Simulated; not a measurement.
# Ti8Gd4, PBE: a self-consistent calculation at fixed positions

Program: an electronic-structure code (development build), plane waves with its own PAW datasets. The cell is disordered. It was generated, and needn't be a real material.

## Input

Lengths are in Å, energies in eV and positions fractional. Keys for the starting density, mixing and convergence are left out.

```yaml
crystal:
  lattice:
    - [5.746206, -0.685093, 1.532389]
    - [-1.293332, 6.349977, 0.11911]
    - [-0.20563, 0.696564, 7.69033]
  atoms:
    - { symbol: Ti, position: [0.523255, 0.448179, 0.160066] }
    - { symbol: Ti, position: [0.742398, 0.692989, 0.655235] }
    - { symbol: Ti, position: [0.390606, 0.402795, 0.551907] }
    - { symbol: Ti, position: [0.867795, 0.671565, 0.298836] }
    - { symbol: Gd, position: [0.005141, 0.000177, 0.8455] }
    - { symbol: Gd, position: [0.37502, 0.864867, 0.562966] }
    - { symbol: Gd, position: [0.757964, 0.119805, 0.199045] }
    - { symbol: Gd, position: [0.541176, 0.231704, 0.850744] }
    - { symbol: Ti, position: [0.408115, 0.800734, 0.06529] }
    - { symbol: Ti, position: [0.003954, 0.538426, 0.856858] }
    - { symbol: Ti, position: [0.181571, 0.060235, 0.298125] }
    - { symbol: Ti, position: [0.971175, 0.334946, 0.46263] }
kpoints:
  mp_grid: { grid: [3, 3, 3], shift: [0.5, 0.0, 0.0] }
magnetization:
  spin_polarized: false
scf:
  occupations: { method: fermi_dirac }
  lower_state_search: "off"
hamiltonian:
  pseudopotentials: { kind: paw }
  xc: pbe
basis:
  ecutwfc: 420
```

## Result

- Free energy: -57292.7098 eV per cell, -4774.3925 eV per atom (its zero depends on the PAW datasets)
- Energy extrapolated to zero smearing: -57291.1472 eV per cell
- Valence electrons: 168
- k-points at the start of the run: 14
- Spin: not polarised

Electrons near each atom are the smooth valence density's integral over a sphere (radii in Å: Ti 1.40, Gd 1.40). The spheres may overlap, only waves up to 11 Å⁻¹ are summed, and the values aren't ionic charges.

| Atom | Electrons |
|---|---|
| Ti 1 | 10.91 |
| Ti 2 | 10.87 |
| Ti 3 | 10.86 |
| Ti 4 | 10.86 |
| Gd 5 | 16.01 |
| Gd 6 | 16.02 |
| Gd 7 | 16.11 |
| Gd 8 | 16.12 |
| Ti 9 | 10.71 |
| Ti 10 | 10.74 |
| Ti 11 | 10.92 |
| Ti 12 | 10.75 |

Long-wave Fourier components of the smooth valence density, as its integral over the cell times exp(-iG·r), in electrons:

| h k l | d, Å | Re | Im |
|---|---|---|---|
| 0 0 1 | 7.399 | -2.11 | 1.41 |
| 0 1 0 | 6.072 | 9.11 | -5.11 |
| 1 0 0 | 5.506 | -5.04 | 7.23 |
| 0 1 1 | 5.205 | 2.97 | -9.09 |
| 1 0 1 | 5.118 | 4.72 | 10.8 |
| 1 -1 0 | 4.991 | 0.02 | -13.4 |
| 1 -1 1 | 4.310 | 5.50 | -3.30 |
| 0 1 -1 | 4.308 | 13.6 | -3.62 |
| 1 -1 -1 | 3.984 | -13.2 | -5.93 |
| 1 0 -1 | 3.943 | -8.25 | 9.57 |
| 0 0 2 | 3.700 | -11.9 | 2.05 |
| 1 1 1 | 3.609 | 10.5 | 10.9 |
| 1 0 2 | 3.538 | -14.3 | 14.7 |
| 1 1 0 | 3.534 | 9.57 | -5.74 |

This state isn't known to be the ground state.
